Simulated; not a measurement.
# K3F7IrOs, PBE: a self-consistent calculation at fixed positions

Program: an electronic-structure code (development build), plane waves with its own PAW datasets. The cell is a stack of two films. It was generated, and needn't be a real material.

## Input

Lengths are in Å, energies in eV and positions fractional. Keys for the starting density, mixing and convergence are left out.

```yaml
crystal:
  lattice:
    - [4.196845, 0.106787, -0.030269]
    - [0.106787, 4.104562, -0.038949]
    - [-0.083551, -0.107508, 11.078689]
  atoms:
    - { symbol: K, position: [0.365598, 0.755447, 0.266856] }
    - { symbol: F, position: [0.835606, 0.298798, 0.260988] }
    - { symbol: F, position: [0.345506, 0.267488, 0.087442] }
    - { symbol: F, position: [0.889704, 0.809667, 0.085629] }
    - { symbol: Ir, position: [0.832357, 0.300432, 0.091377], spin: 1.0 }
    - { symbol: F, position: [0.696528, 0.596961, 0.685187] }
    - { symbol: F, position: [0.212195, 0.081525, 0.674667] }
    - { symbol: K, position: [0.213175, 0.579843, 0.845173] }
    - { symbol: K, position: [0.203646, 0.61655, 0.531294] }
    - { symbol: Os, position: [0.747321, 0.084027, 0.671342], spin: -2.0 }
    - { symbol: F, position: [0.73893, 0.086198, 0.522174] }
    - { symbol: F, position: [0.692938, 0.060827, 0.839547] }
kpoints:
  mp_grid: { grid: [4, 5, 2], shift: [0.0, 0.0, 0.5] }
magnetization:
  spin_polarized: true
scf:
  occupations: { method: fermi_dirac, width: 0.0205 }
hamiltonian:
  pseudopotentials: { kind: paw }
  xc: pbe
basis:
  ecutwfc: 420
```

## Result

- Free energy: -33585.5710 eV per cell, -2798.7976 eV per atom (its zero depends on the PAW datasets)
- Energy extrapolated to zero smearing: -33585.5671 eV per cell
- Valence electrons: 109
- k-points at the start of the run: 20
- Spin: collinear
- Total spin moment of the cell: about -0.4 μB

Electrons near each atom are the smooth valence density's integral over a sphere (radii in Å: K 1.40, F 0.96, Ir 1.40, Os 1.40). The spheres may overlap, only waves up to 11 Å⁻¹ are summed, and the values aren't ionic charges. The spin moments are the program's own, from other spheres that don't overlap.

| Atom | Electrons | Spin moment, μB |
|---|---|---|
| K 1 | 7.83 | 0.00 |
| F 2 | 6.77 | 0.05 |
| F 3 | 6.72 | 0.00 |
| F 4 | 6.73 | 0.01 |
| Ir 5 | 16.20 | 0.28 |
| F 6 | 6.77 | -0.02 |
| F 7 | 6.79 | -0.02 |
| K 8 | 7.85 | 0.01 |
| K 9 | 7.91 | 0.00 |
| Os 10 | 16.28 | -0.39 |
| F 11 | 7.02 | -0.06 |
| F 12 | 6.78 | -0.06 |

Long-wave Fourier components of the smooth valence density, as its integral over the cell times exp(-iG·r), in electrons:

| h k l | d, Å | Re | Im |
|---|---|---|---|
| 0 0 1 | 11.076 | 4.44 | 10.1 |
| 0 0 2 | 5.538 | -9.76 | -35.3 |
| 1 0 0 | 4.192 | 6.41 | 21.7 |
| 0 1 0 | 4.100 | 7.10 | -15.5 |
| 1 0 -1 | 3.939 | 8.61 | 6.63 |
| 1 0 1 | 3.903 | 1.23 | -1.50 |
| 0 1 -1 | 3.869 | -4.73 | -19.7 |
| 0 1 1 | 3.822 | -10.2 | 3.70 |
| 0 0 3 | 3.692 | 0.82 | -8.08 |
| 1 0 -2 | 3.365 | -9.66 | 3.91 |
| 0 1 -2 | 3.325 | 11.0 | 4.10 |
| 1 0 2 | 3.320 | 20.6 | -10.0 |
| 0 1 2 | 3.266 | -17.0 | -7.09 |
| 1 1 0 | 3.009 | 15.9 | 11.1 |

This state isn't known to be the ground state.
